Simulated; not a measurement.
# Fe2C2O6, a composed functional: a self-consistent calculation at fixed positions

Program: an electronic-structure code (development build), plane waves with its own PAW datasets. The cell matches entry 9015260 of the Crystallography Open Database, at 0.961 times its volume per atom.

## Input

Lengths are in Å, energies in eV and positions fractional. Keys for the starting density, mixing and convergence are left out.

```yaml
crystal:
  lattice:
    - [2.23390489, 1.28974329, 4.46418777]
    - [-2.23390489, 1.28974329, 4.46418777]
    - [0.0, -2.57948657, 4.46418777]
  atoms:
    - { symbol: Fe, position: [0.0, 0.0, 0.0] }
    - { symbol: Fe, position: [0.5, 0.5, 0.5] }
    - { symbol: C, position: [0.25, 0.25, 0.25] }
    - { symbol: C, position: [0.75, 0.75, 0.75] }
    - { symbol: O, position: [0.5288, 0.9712, 0.25] }
    - { symbol: O, position: [0.25, 0.5288, 0.9712] }
    - { symbol: O, position: [0.9712, 0.25, 0.5288] }
    - { symbol: O, position: [0.4712, 0.0288, 0.75] }
    - { symbol: O, position: [0.75, 0.4712, 0.0288] }
    - { symbol: O, position: [0.0288, 0.75, 0.4712] }
kpoints:
  mp_grid: { grid: [5, 5, 5], shift: [0.0, 0.0, 0.0] }
magnetization:
  spin_polarized: false
scf:
  occupations: { method: fermi_dirac }
  lower_state_search: "off"
hamiltonian:
  pseudopotentials: { kind: paw }
  xc: { exchange: r2scan, correlation: pbesol }
basis:
  ecutwfc: 500
```

## Result

- Free energy: -12901.5580 eV per cell, -1290.1558 eV per atom (its zero depends on the PAW datasets)
- Energy extrapolated to zero smearing: -12901.5580 eV per cell
- Valence electrons: 76
- k-points at the start of the run: 19
- Spin: not polarised

Electrons near each atom are the smooth valence density's integral over a sphere (radii in Å: Fe 1.40, C 1.06, O 0.95). The spheres may overlap, only waves up to 11 Å⁻¹ are summed, and the values aren't ionic charges.

| Atom | Electrons |
|---|---|
| Fe 1 | 16.45 |
| Fe 2 | 16.45 |
| C 3 | 6.47 |
| C 4 | 6.47 |
| O 5 | 6.15 |
| O 6 | 6.15 |
| O 7 | 6.15 |
| O 8 | 6.15 |
| O 9 | 6.15 |
| O 10 | 6.15 |

Long-wave Fourier components of the smooth valence density, as its integral over the cell times exp(-iG·r), in electrons:

| h k l | d, Å | Re | Im |
|---|---|---|---|
| 0 1 1 | 3.350 | 13.6 | 0.00 |
| 1 0 1 | 3.350 | 13.6 | 0.00 |
| 1 1 0 | 3.350 | 13.6 | 0.00 |
| 1 1 2 | 2.532 | 28.8 | 0.00 |
| 1 2 1 | 2.532 | 28.8 | 0.00 |
| 2 1 1 | 2.532 | 28.8 | 0.00 |
| 1 -1 0 | 2.234 | 12.3 | 0.00 |
| 0 1 -1 | 2.234 | 12.3 | 0.00 |
| 1 0 -1 | 2.234 | 12.3 | 0.00 |
| 2 2 2 | 2.232 | -5.00 | 0.00 |
| 0 1 2 | 1.998 | -14.2 | 0.00 |
| 0 2 1 | 1.998 | 14.2 | 0.00 |
| 1 0 2 | 1.998 | 14.2 | 0.00 |
| 2 0 1 | 1.998 | -14.2 | 0.00 |

This state isn't known to be the ground state.
